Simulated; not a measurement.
# O2Fe4, r2SCAN: a self-consistent calculation at fixed positions

Program: an electronic-structure code (development build), plane waves with its own PAW datasets. The cell is a known structure type with other elements put in, then strained and with its atoms displaced. It was generated, and needn't be a real material.

## Input

Lengths are in Å, energies in eV and positions fractional. Keys for the starting density, mixing and convergence are left out.

```yaml
crystal:
  lattice:
    - [0.005945, 3.204798, 3.206964]
    - [3.210134, -0.006299, 3.219209]
    - [3.205936, 3.212845, -0.002101]
  atoms:
    - { symbol: O, position: [0.028587, 0.000577, 0.950521] }
    - { symbol: O, position: [0.160366, 0.225893, 0.335462] }
    - { symbol: Fe, position: [0.639526, 0.614683, 0.617137] }
    - { symbol: Fe, position: [0.078585, 0.632234, 0.714909] }
    - { symbol: Fe, position: [0.592399, 0.586664, 0.176119] }
    - { symbol: Fe, position: [0.64317, 0.115736, 0.584745] }
kpoints:
  mp_grid: { grid: [5, 5, 5], shift: [0.0, 0.0, 0.0] }
magnetization:
  spin_polarized: false
scf:
  occupations: { method: tetrahedron }
  lower_state_search: "off"
hamiltonian:
  pseudopotentials: { kind: paw }
  xc: r2scan
basis:
  ecutwfc: 500
```

## Result

- Free energy: -19066.0833 eV per cell, -3177.6806 eV per atom (its zero depends on the PAW datasets)
- Valence electrons: 76
- k-points at the start of the run: 63
- Spin: not polarised

Electrons near each atom are the smooth valence density's integral over a sphere (radii in Å: O 0.95, Fe 1.40). The spheres may overlap, only waves up to 11 Å⁻¹ are summed, and the values aren't ionic charges.

| Atom | Electrons |
|---|---|
| O 1 | 5.39 |
| O 2 | 5.42 |
| Fe 3 | 16.10 |
| Fe 4 | 16.13 |
| Fe 5 | 16.31 |
| Fe 6 | 16.34 |

Long-wave Fourier components of the smooth valence density, as its integral over the cell times exp(-iG·r), in electrons:

| h k l | d, Å | Re | Im |
|---|---|---|---|
| 0 1 0 | 3.716 | -13.8 | 11.0 |
| 0 0 1 | 3.709 | -15.2 | 13.2 |
| 1 1 1 | 3.706 | -13.3 | -11.6 |
| 1 0 0 | 3.697 | -7.96 | 15.6 |
| 1 1 0 | 3.214 | 3.62 | -2.98 |
| 1 0 1 | 3.212 | 5.69 | 0.07 |
| 0 1 1 | 3.205 | -7.98 | 4.63 |
| 0 1 -1 | 2.277 | 6.55 | 2.74 |
| 1 2 1 | 2.273 | 6.02 | -1.63 |
| 1 1 2 | 2.269 | 2.35 | -1.73 |
| 1 -1 0 | 2.268 | 7.42 | -2.64 |
| 2 1 1 | 2.267 | 5.79 | 6.77 |
| 1 0 -1 | 2.266 | 8.65 | -15.1 |
| 1 2 0 | 1.942 | 8.14 | 14.3 |

This state isn't known to be the ground state.
